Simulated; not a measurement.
# Tl3Y, PBE0: a self-consistent calculation at fixed positions

Program: an electronic-structure code (development build), plane waves with its own PAW datasets. The cell is strained, with displaced atoms. It was generated, and needn't be a real material.

## Input

Lengths are in Å, energies in eV and positions fractional. Keys for the starting density, mixing and convergence are left out.

```yaml
crystal:
  lattice:
    - [4.737198, -0.050611, -0.032628]
    - [-0.050611, 4.749643, 0.138473]
    - [-0.032628, 0.138473, 4.791641]
  atoms:
    - { symbol: Tl, position: [0.037496, 0.524983, 0.421941] }
    - { symbol: Tl, position: [0.423157, 0.910025, 0.567218] }
    - { symbol: Tl, position: [0.551001, 0.438075, 0.040112] }
    - { symbol: "Y", position: [0.004278, 0.045865, 0.993277] }
kpoints:
  mp_grid: { grid: [2, 2, 2], shift: [0, 0, 0] }
magnetization:
  spin_polarized: false
scf:
  occupations: { method: fermi_dirac, width: 0.0107 }
hamiltonian:
  pseudopotentials: { kind: paw }
  xc: pbe0
basis:
  ecutwfc: 420
```

## Result

The hybrid ran on the mesh above. Its free energy and density were then corrected to a 4×4×4 mesh, by adding the change that a PBE run showed between the two meshes.

- Free energy: -38184.8014 eV per cell, -9546.2003 eV per atom (its zero depends on the PAW datasets)
- Valence electrons: 50
- k-points at the start of the run: 8
- Spin: not polarised

Electrons near each atom are the smooth valence density's integral over a sphere (radii in Å: Tl 1.40, Y 1.40). The spheres may overlap, only waves up to 11 Å⁻¹ are summed, and the values aren't ionic charges.

| Atom | Electrons |
|---|---|
| Tl 1 | 11.44 |
| Tl 2 | 11.40 |
| Tl 3 | 11.39 |
| Y 4 | 8.83 |

Long-wave Fourier components of the smooth valence density, as its integral over the cell times exp(-iG·r), in electrons:

| h k l | d, Å | Re | Im |
|---|---|---|---|
| 0 0 1 | 4.785 | -0.42 | -2.73 |
| 0 1 0 | 4.743 | -3.12 | 0.83 |
| 1 0 0 | 4.736 | -0.75 | -3.97 |
| 0 1 1 | 3.470 | -2.44 | -1.10 |
| 1 0 -1 | 3.388 | -2.99 | 11.4 |
| 1 -1 0 | 3.387 | -4.03 | -2.32 |
| 1 0 1 | 3.345 | -0.48 | 2.74 |
| 1 1 0 | 3.317 | 2.14 | -4.96 |
| 0 1 -1 | 3.275 | 1.13 | -17.2 |
| 1 -1 -1 | 2.833 | 22.0 | -3.15 |
| 1 1 1 | 2.767 | 22.0 | 1.85 |
| 1 -1 1 | 2.701 | 18.7 | -4.17 |
| 1 1 -1 | 2.687 | 14.4 | 1.70 |
| 0 0 2 | 2.393 | 14.6 | -1.78 |

This state isn't known to be the ground state.
